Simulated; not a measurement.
# Ba2ZnN2, HSE06: a self-consistent calculation at fixed positions

Program: an electronic-structure code (development build), plane waves with its own PAW datasets. The cell is strained, with displaced atoms. It was generated, and needn't be a real material.

## Input

Lengths are in Å, energies in eV and positions fractional. Keys for the starting density, mixing and convergence are left out.

```yaml
crystal:
  lattice:
    - [0.004555, 4.206707, 0.061969]
    - [4.060555, 0.004555, 0.057557]
    - [1.942068, 2.008208, -6.74457]
  atoms:
    - { symbol: Ba, position: [0.335285, 0.361203, 0.309334] }
    - { symbol: Ba, position: [0.672234, 0.658366, 0.683504] }
    - { symbol: Zn, position: [0.01626, 0.977111, 0.987698] }
    - { symbol: "N", position: [0.138334, 0.161299, 0.710238] }
    - { symbol: "N", position: [0.837971, 0.860793, 0.29207] }
kpoints:
  mp_grid: { grid: [3, 3, 2], shift: [0, 0, 0] }
magnetization:
  spin_polarized: false
scf:
  occupations: { method: fermi_dirac }
hamiltonian:
  pseudopotentials: { kind: paw }
  xc: hse06
basis:
  ecutwfc: 420
```

## Result

The hybrid ran on the mesh above. Its free energy and density were then corrected to a 5×5×3 mesh, by adding the change that a PBE run showed between the two meshes.

- Free energy: -15996.8777 eV per cell, -3199.3755 eV per atom (its zero depends on the PAW datasets)
- Valence electrons: 42
- k-points at the start of the run: 10
- Spin: not polarised

Electrons near each atom are the smooth valence density's integral over a sphere (radii in Å: Ba 1.40, Zn 1.40, N 1.02). The spheres may overlap, only waves up to 11 Å⁻¹ are summed, and the values aren't ionic charges.

| Atom | Electrons |
|---|---|
| Ba 1 | 7.40 |
| Ba 2 | 7.40 |
| Zn 3 | 11.50 |
| N 4 | 4.70 |
| N 5 | 4.63 |

Long-wave Fourier components of the smooth valence density, as its integral over the cell times exp(-iG·r), in electrons:

| h k l | d, Å | Re | Im |
|---|---|---|---|
| 0 0 1 | 6.800 | 2.39 | 0.71 |
| 1 0 0 | 4.051 | 9.50 | -0.48 |
| 1 0 1 | 3.985 | 8.65 | 0.13 |
| 0 1 0 | 3.919 | 8.37 | 1.39 |
| 0 1 1 | 3.861 | 9.46 | 1.86 |
| 0 0 2 | 3.400 | -4.31 | 1.22 |
| 1 0 -1 | 3.129 | 9.05 | -2.42 |
| 0 1 -1 | 3.066 | 8.77 | 0.39 |
| 1 0 2 | 3.039 | 8.83 | 0.22 |
| 0 1 2 | 2.984 | 8.49 | 2.88 |
| 1 1 1 | 2.923 | 21.6 | 0.57 |
| 1 -1 0 | 2.918 | 21.2 | -0.81 |
| 1 1 0 | 2.725 | 3.63 | 0.49 |
| 1 -1 -1 | 2.682 | 3.16 | -2.79 |

This state isn't known to be the ground state.
